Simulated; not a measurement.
# Ru2Ga4, PBE: a self-consistent calculation at fixed positions

Program: an electronic-structure code (development build), plane waves with its own PAW datasets. The cell is a known structure type with other elements put in, at an estimated volume. It was generated, and needn't be a real material.

## Input

Lengths are in Å, energies in eV and positions fractional. Keys for the starting density, mixing and convergence are left out.

```yaml
crystal:
  lattice:
    - [5.107156, 0.0, 0.0]
    - [0.0, 5.880281, 0.0]
    - [0.0, 0.0, 2.865433]
  atoms:
    - { symbol: Ru, position: [0.0, 0.0, 0.0] }
    - { symbol: Ru, position: [0.5, 0.5, 0.5] }
    - { symbol: Ga, position: [0.1617, 0.3727, 0.0] }
    - { symbol: Ga, position: [0.8383, 0.6273, 0.0] }
    - { symbol: Ga, position: [0.6617, 0.1273, 0.5] }
    - { symbol: Ga, position: [0.3383, 0.8727, 0.5] }
kpoints:
  mp_grid: { grid: [4, 3, 6], shift: [0.0, 0.5, 0.0] }
magnetization:
  spin_polarized: false
scf:
  occupations: { method: methfessel_paxton, width: 0.0159 }
  lower_state_search: "off"
hamiltonian:
  pseudopotentials: { kind: paw }
  xc: pbe
basis:
  ecutwfc: 420
```

## Result

- Free energy: -26885.6253 eV per cell, -4480.9376 eV per atom (its zero depends on the PAW datasets)
- Energy extrapolated to zero smearing: -26885.6254 eV per cell
- Valence electrons: 84
- k-points at the start of the run: 24
- Spin: not polarised

Electrons near each atom are the smooth valence density's integral over a sphere (radii in Å: Ru 1.40, Ga 1.40). The spheres may overlap, only waves up to 11 Å⁻¹ are summed, and the values aren't ionic charges.

| Atom | Electrons |
|---|---|
| Ru 1 | 15.72 |
| Ru 2 | 15.72 |
| Ga 3 | 12.67 |
| Ga 4 | 12.67 |
| Ga 5 | 12.67 |
| Ga 6 | 12.67 |

Long-wave Fourier components of the smooth valence density, as the integral over the cell of the density times exp(-iG·r), in electrons:

| h k l | d, Å | Re | Im |
|---|---|---|---|
| 1 1 0 | 3.856 | 8.49 | 0.00 |
| 1 -1 0 | 3.856 | 8.49 | 0.00 |
| 0 2 0 | 2.940 | 18.1 | 0.00 |
| 0 1 1 | 2.576 | -6.51 | 0.00 |
| 0 1 -1 | 2.576 | -6.51 | 0.00 |
| 2 0 0 | 2.554 | 1.72 | 0.00 |
| 1 2 0 | 2.548 | 27.9 | 0.00 |
| 1 -2 0 | 2.548 | -27.9 | 0.00 |
| 1 0 1 | 2.499 | 33.2 | 0.00 |
| 1 0 -1 | 2.499 | 33.2 | 0.00 |
| 2 1 0 | 2.342 | -19.9 | 0.00 |
| 2 -1 0 | 2.342 | 19.9 | 0.00 |
| 1 1 1 | 2.300 | -18.7 | 0.00 |
| 1 1 -1 | 2.300 | -18.7 | 0.00 |

This state isn't known to be the ground state.
